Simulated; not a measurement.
# Gd2Pb6, PBE: a self-consistent calculation at fixed positions

Program: an electronic-structure code (development build), plane waves with its own PAW datasets. The cell is strained, with displaced atoms. It was generated, and needn't be a real material.

## Input

Lengths are in Å, energies in eV and positions fractional. Keys for the starting density, mixing and convergence are left out.

```yaml
crystal:
  lattice:
    - [4.866354, -0.030205, -4.809582]
    - [-0.00071, 4.878149, 0.029496]
    - [4.921286, 0.028786, 4.864513]
  atoms:
    - { symbol: Gd, position: [0.001385, 0.052551, 0.016733] }
    - { symbol: Gd, position: [0.474426, 0.043126, 0.47335] }
    - { symbol: Pb, position: [0.251437, 0.437523, 0.737545] }
    - { symbol: Pb, position: [0.740718, 0.559368, 0.265413] }
    - { symbol: Pb, position: [0.010072, 0.036727, 0.530361] }
    - { symbol: Pb, position: [0.490341, 0.912645, 0.018204] }
    - { symbol: Pb, position: [0.233734, 0.49918, 0.161554] }
    - { symbol: Pb, position: [0.750185, 0.508002, 0.777822] }
kpoints:
  mp_grid: { grid: [3, 4, 3], shift: [0.5, 0.0, 0.5] }
magnetization:
  spin_polarized: false
scf:
  occupations: { method: fermi_dirac }
  lower_state_search: "off"
hamiltonian:
  pseudopotentials: { kind: paw }
  xc: pbe
basis:
  ecutwfc: 420
```

## Result

- Free energy: -90090.1318 eV per cell, -11261.2665 eV per atom (its zero depends on the PAW datasets)
- Energy extrapolated to zero smearing: -90089.2695 eV per cell
- Valence electrons: 120
- k-points at the start of the run: 19
- Spin: not polarised

Electrons near each atom are the smooth valence density's integral over a sphere (radii in Å: Gd 1.40, Pb 1.40). The spheres may overlap, only waves up to 11 Å⁻¹ are summed, and the values aren't ionic charges.

| Atom | Electrons |
|---|---|
| Gd 1 | 15.92 |
| Gd 2 | 15.85 |
| Pb 3 | 12.14 |
| Pb 4 | 12.08 |
| Pb 5 | 12.07 |
| Pb 6 | 12.15 |
| Pb 7 | 12.19 |
| Pb 8 | 12.03 |

Long-wave Fourier components of the smooth valence density, as the integral over the cell of the density times exp(-iG·r), in electrons:

| h k l | d, Å | Re | Im |
|---|---|---|---|
| 0 0 1 | 6.919 | 6.71 | -1.74 |
| 1 0 0 | 6.841 | 0.67 | -4.15 |
| 1 0 1 | 4.894 | 8.82 | 1.87 |
| 0 1 0 | 4.878 | 5.32 | -5.02 |
| 1 0 -1 | 4.837 | 5.99 | -5.52 |
| 0 1 1 | 4.003 | 0.27 | 2.57 |
| 1 -1 0 | 3.989 | 8.81 | 4.83 |
| 0 1 -1 | 3.971 | -12.8 | 10.0 |
| 1 1 0 | 3.955 | -7.37 | -11.3 |
| 0 0 2 | 3.459 | 10.1 | -8.15 |
| 1 -1 -1 | 3.455 | 4.90 | 10.3 |
| 1 -1 1 | 3.455 | 4.52 | 18.3 |
| 1 1 1 | 3.454 | 6.67 | -1.52 |
| 2 0 0 | 3.421 | 5.76 | 0.86 |

This state isn't known to be the ground state. Spin polarisation was switched off, and a magnetic state may lie much lower.
